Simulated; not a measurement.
# Cs4Si2P4, a composed functional: a self-consistent calculation at fixed positions

Program: an electronic-structure code (development build), plane waves with its own PAW datasets. The cell is a known structure type with other elements put in, at an estimated volume, with no exact symmetry. It was generated, and needn't be a real material.

## Input

Lengths are in Å, energies in eV and positions fractional. Keys for the starting density, mixing and convergence are left out.

```yaml
crystal:
  lattice:
    - [0.00111597, 0.00197138, 6.41233653]
    - [7.24490546, -3.82741142, 3.20625361]
    - [7.28965635, 3.91424497, -3.20370859]
  atoms:
    - { symbol: Cs, position: [0.34046, 0.008838, 0.687979] }
    - { symbol: Cs, position: [0.657084, 0.989559, 0.307961] }
    - { symbol: Cs, position: [0.170689, 0.683868, 0.016899] }
    - { symbol: Cs, position: [0.828304, 0.308323, 0.983077] }
    - { symbol: Si, position: [0.247608, 0.496148, 0.504507] }
    - { symbol: Si, position: [0.768669, 0.497838, 0.507871] }
    - { symbol: P, position: [0.339401, 0.745445, 0.432995] }
    - { symbol: P, position: [0.664052, 0.257729, 0.565762] }
    - { symbol: P, position: [0.147192, 0.437712, 0.736915] }
    - { symbol: P, position: [0.847424, 0.553967, 0.262406] }
kpoints:
  mp_grid: { grid: [4, 3, 3], shift: [0.0, 0.5, 0.0] }
magnetization:
  spin_polarized: false
scf:
  occupations: { method: fermi_dirac, width: 0.1428 }
  lower_state_search: "off"
hamiltonian:
  pseudopotentials: { kind: paw }
  xc: { exchange: { rpw86: 0.13, rpbe: 0.87 }, correlation: lda }
basis:
  ecutwfc: 420
```

## Result

- Free energy: -27415.1125 eV per cell, -2741.5113 eV per atom (its zero depends on the PAW datasets)
- Energy extrapolated to zero smearing: -27415.1087 eV per cell
- Valence electrons: 64
- k-points at the start of the run: 19
- Spin: not polarised

Electrons near each atom are the smooth valence density's integral over a sphere (radii in Å: Cs 1.40, Si 1.40, P 1.39). The spheres may overlap, only waves up to 11 Å⁻¹ are summed, and the values aren't ionic charges.

| Atom | Electrons |
|---|---|
| Cs 1 | 6.71 |
| Cs 2 | 6.71 |
| Cs 3 | 6.71 |
| Cs 4 | 6.71 |
| Si 5 | 3.39 |
| Si 6 | 3.48 |
| P 7 | 4.48 |
| P 8 | 4.50 |
| P 9 | 4.65 |
| P 10 | 4.54 |

Long-wave Fourier components of the smooth valence density, as its integral over the cell times exp(-iG·r), in electrons:

| h k l | d, Å | Re | Im |
|---|---|---|---|
| 0 1 1 | 7.267 | 5.60 | -0.20 |
| 0 0 1 | 6.868 | -6.06 | 0.13 |
| 0 1 0 | 6.800 | -5.91 | -0.37 |
| 1 1 0 | 5.867 | 0.41 | -0.31 |
| 1 0 -1 | 5.866 | -0.69 | -0.12 |
| 1 0 0 | 4.940 | 0.00 | 0.06 |
| 1 1 -1 | 4.937 | 0.58 | 0.47 |
| 0 1 2 | 4.129 | -12.2 | 0.13 |
| 1 1 1 | 4.101 | 7.21 | 0.38 |
| 1 0 -2 | 4.098 | 6.76 | -0.08 |
| 0 2 1 | 4.085 | -12.5 | -0.73 |
| 1 -1 -1 | 4.071 | -5.65 | 0.18 |
| 1 2 0 | 4.070 | -6.01 | -0.28 |
| 0 1 -1 | 3.872 | -8.33 | 0.12 |

This state isn't known to be the ground state.
